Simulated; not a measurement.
# Nd10Ru4, a composed functional: a self-consistent calculation at fixed positions

Program: an electronic-structure code (development build), plane waves with its own PAW datasets. The cell is a known structure type with other elements put in, at an estimated volume. It was generated, and needn't be a real material.

## Input

Lengths are in Å, energies in eV and positions fractional. Keys for the starting density, mixing and convergence are left out.

```yaml
crystal:
  lattice:
    - [0.0, 6.462787, 0.0]
    - [8.044192, -3.231394, 0.0]
    - [0.941178, 0.0, -7.398283]
  atoms:
    - { symbol: Nd, position: [0.2094, 0.1864, 0.584] }
    - { symbol: Nd, position: [0.023, 0.8136, 0.916] }
    - { symbol: Nd, position: [0.7906, 0.8136, 0.416] }
    - { symbol: Nd, position: [0.977, 0.1864, 0.084] }
    - { symbol: Ru, position: [0.3989, 0.22, 0.9239] }
    - { symbol: Ru, position: [0.1789, 0.78, 0.5761] }
    - { symbol: Ru, position: [0.6011, 0.78, 0.0761] }
    - { symbol: Ru, position: [0.8211, 0.22, 0.4239] }
    - { symbol: Nd, position: [0.5838, 0.0, 0.75] }
    - { symbol: Nd, position: [0.4162, 0.0, 0.25] }
    - { symbol: Nd, position: [0.7943, 0.4354, 0.6857] }
    - { symbol: Nd, position: [0.3589, 0.5646, 0.8143] }
    - { symbol: Nd, position: [0.2057, 0.5646, 0.3143] }
    - { symbol: Nd, position: [0.6411, 0.4354, 0.1857] }
kpoints:
  mp_grid: { grid: [3, 3, 3], shift: [0.0, 0.0, 0.5] }
magnetization:
  spin_polarized: false
scf:
  occupations: { method: methfessel_paxton, width: 0.0175 }
  lower_state_search: "off"
hamiltonian:
  pseudopotentials: { kind: paw }
  xc: { exchange: rpw86, correlation: pbe }
basis:
  ecutwfc: 420
```

## Result

- Free energy: -97578.7299 eV per cell, -6969.9093 eV per atom (its zero depends on the PAW datasets)
- Energy extrapolated to zero smearing: -97578.7297 eV per cell
- Valence electrons: 204
- k-points at the start of the run: 10
- Spin: not polarised

Electrons near each atom are the smooth valence density's integral over a sphere (radii in Å: Nd 1.40, Ru 1.40). The spheres may overlap, only waves up to 11 Å⁻¹ are summed, and the values aren't ionic charges.

| Atom | Electrons |
|---|---|
| Nd 1 | 11.60 |
| Nd 2 | 11.60 |
| Nd 3 | 11.60 |
| Nd 4 | 11.60 |
| Ru 5 | 15.17 |
| Ru 6 | 15.17 |
| Ru 7 | 15.17 |
| Ru 8 | 15.17 |
| Nd 9 | 11.64 |
| Nd 10 | 11.64 |
| Nd 11 | 11.60 |
| Nd 12 | 11.60 |
| Nd 13 | 11.60 |
| Nd 14 | 11.60 |

Long-wave Fourier components of the smooth valence density, as its integral over the cell times exp(-iG·r), in electrons:

| h k l | d, Å | Re | Im |
|---|---|---|---|
| 0 1 0 | 7.980 | 9.68 | 0.00 |
| 1 0 0 | 5.990 | -10.0 | 0.00 |
| 1 -1 0 | 5.990 | -10.0 | 0.00 |
| 1 0 1 | 4.767 | -7.41 | 0.00 |
| 1 -1 -1 | 4.767 | 7.41 | 0.00 |
| 1 0 -1 | 4.551 | -38.1 | 0.00 |
| 1 -1 1 | 4.551 | 38.1 | 0.00 |
| 1 -2 0 | 4.107 | 3.38 | 0.00 |
| 1 1 0 | 4.107 | 3.38 | 0.00 |
| 0 2 0 | 3.990 | -27.3 | 0.00 |
| 1 1 1 | 3.749 | -23.4 | 0.00 |
| 1 -2 -1 | 3.749 | 23.4 | 0.00 |
| 0 0 2 | 3.699 | 3.44 | 0.00 |
| 0 1 2 | 3.530 | 16.3 | 0.00 |

This state isn't known to be the ground state.
